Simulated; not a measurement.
# V2W2O8, PBE +U: a self-consistent calculation at fixed positions

Program: an electronic-structure code (development build), plane waves with its own PAW datasets. The cell is a known structure type with other elements put in, at an estimated volume. It was generated, and needn't be a real material.

## Input

Lengths are in Å, energies in eV and positions fractional. Keys for the starting density, mixing and convergence are left out.

```yaml
crystal:
  lattice:
    - [4.80235916, 0.0, 0.0]
    - [0.0, 5.72733488, 0.0]
    - [-0.09879152, 0.0, 4.96443596]
  atoms:
    - { symbol: V, position: [0.5, 0.6856, 0.25], spin: 2.0 }
    - { symbol: V, position: [0.5, 0.3144, 0.75], spin: -2.0 }
    - { symbol: W, position: [0.0, 0.18, 0.25], spin: 1.0 }
    - { symbol: W, position: [0.0, 0.82, 0.75], spin: -1.0 }
    - { symbol: O, position: [0.211, 0.102, 0.943], spin: 0.0 }
    - { symbol: O, position: [0.789, 0.102, 0.557], spin: 0.0 }
    - { symbol: O, position: [0.789, 0.898, 0.057], spin: 0.0 }
    - { symbol: O, position: [0.211, 0.898, 0.443], spin: 0.0 }
    - { symbol: O, position: [0.25, 0.374, 0.393], spin: 0.0 }
    - { symbol: O, position: [0.75, 0.374, 0.107], spin: 0.0 }
    - { symbol: O, position: [0.75, 0.626, 0.607], spin: 0.0 }
    - { symbol: O, position: [0.25, 0.626, 0.893], spin: 0.0 }
kpoints:
  mp_grid: { grid: [4, 3, 4], shift: [0.5, 0.0, 0.0] }
magnetization:
  spin_polarized: true
scf:
  occupations: { method: fermi_dirac, width: 0.0103 }
hamiltonian:
  pseudopotentials: { kind: paw }
  xc: pbe
  hubbard: { projectors: atomic, sites: [{ species: W, l: d, u_eff: 1.42 }] }
basis:
  ecutwfc: 420
```

## Result

- Free energy: -31134.9974 eV per cell, -2594.5831 eV per atom (its zero depends on the PAW datasets)
- Energy extrapolated to zero smearing: -31134.9974 eV per cell
- Valence electrons: 102
- k-points at the start of the run: 16
- Spin: collinear
- Total spin moment of the cell: about 0.0 μB

Electrons near each atom are the smooth valence density's integral over a sphere (radii in Å: V 1.40, W 1.40, O 0.95). The spheres may overlap, only waves up to 11 Å⁻¹ are summed, and the values aren't ionic charges. The spin moments are the program's own, from other spheres that don't overlap.

| Atom | Electrons | Spin moment, μB |
|---|---|---|
| V 1 | 12.08 | 2.02 |
| V 2 | 12.08 | -2.02 |
| W 3 | 13.82 | -0.03 |
| W 4 | 13.82 | 0.03 |
| O 5 | 5.81 | 0.02 |
| O 6 | 5.81 | 0.02 |
| O 7 | 5.81 | -0.02 |
| O 8 | 5.81 | -0.02 |
| O 9 | 5.81 | 0.00 |
| O 10 | 5.81 | 0.00 |
| O 11 | 5.81 | 0.00 |
| O 12 | 5.81 | 0.00 |

Long-wave Fourier components of the smooth valence density, as its integral over the cell times exp(-iG·r), in electrons:

| h k l | d, Å | Re | Im |
|---|---|---|---|
| 0 1 0 | 5.727 | 3.01 | 0.00 |
| 1 0 0 | 4.801 | 4.76 | 0.00 |
| 0 1 1 | 3.751 | -3.10 | 0.00 |
| 0 1 -1 | 3.751 | 3.10 | 0.00 |
| 1 1 0 | 3.679 | 18.5 | 0.00 |
| 1 -1 0 | 3.679 | 18.5 | 0.00 |
| 1 1 -1 | 2.978 | 27.3 | 0.00 |
| 1 -1 -1 | 2.978 | -27.3 | 0.00 |
| 1 1 1 | 2.935 | -26.5 | 0.00 |
| 1 -1 1 | 2.935 | 26.5 | 0.00 |
| 0 2 0 | 2.864 | -15.2 | 0.00 |
| 0 0 2 | 2.482 | -10.6 | 0.00 |
| 0 2 1 | 2.481 | -4.31 | 0.00 |
| 0 2 -1 | 2.481 | 4.31 | 0.00 |

This state isn't known to be the ground state.
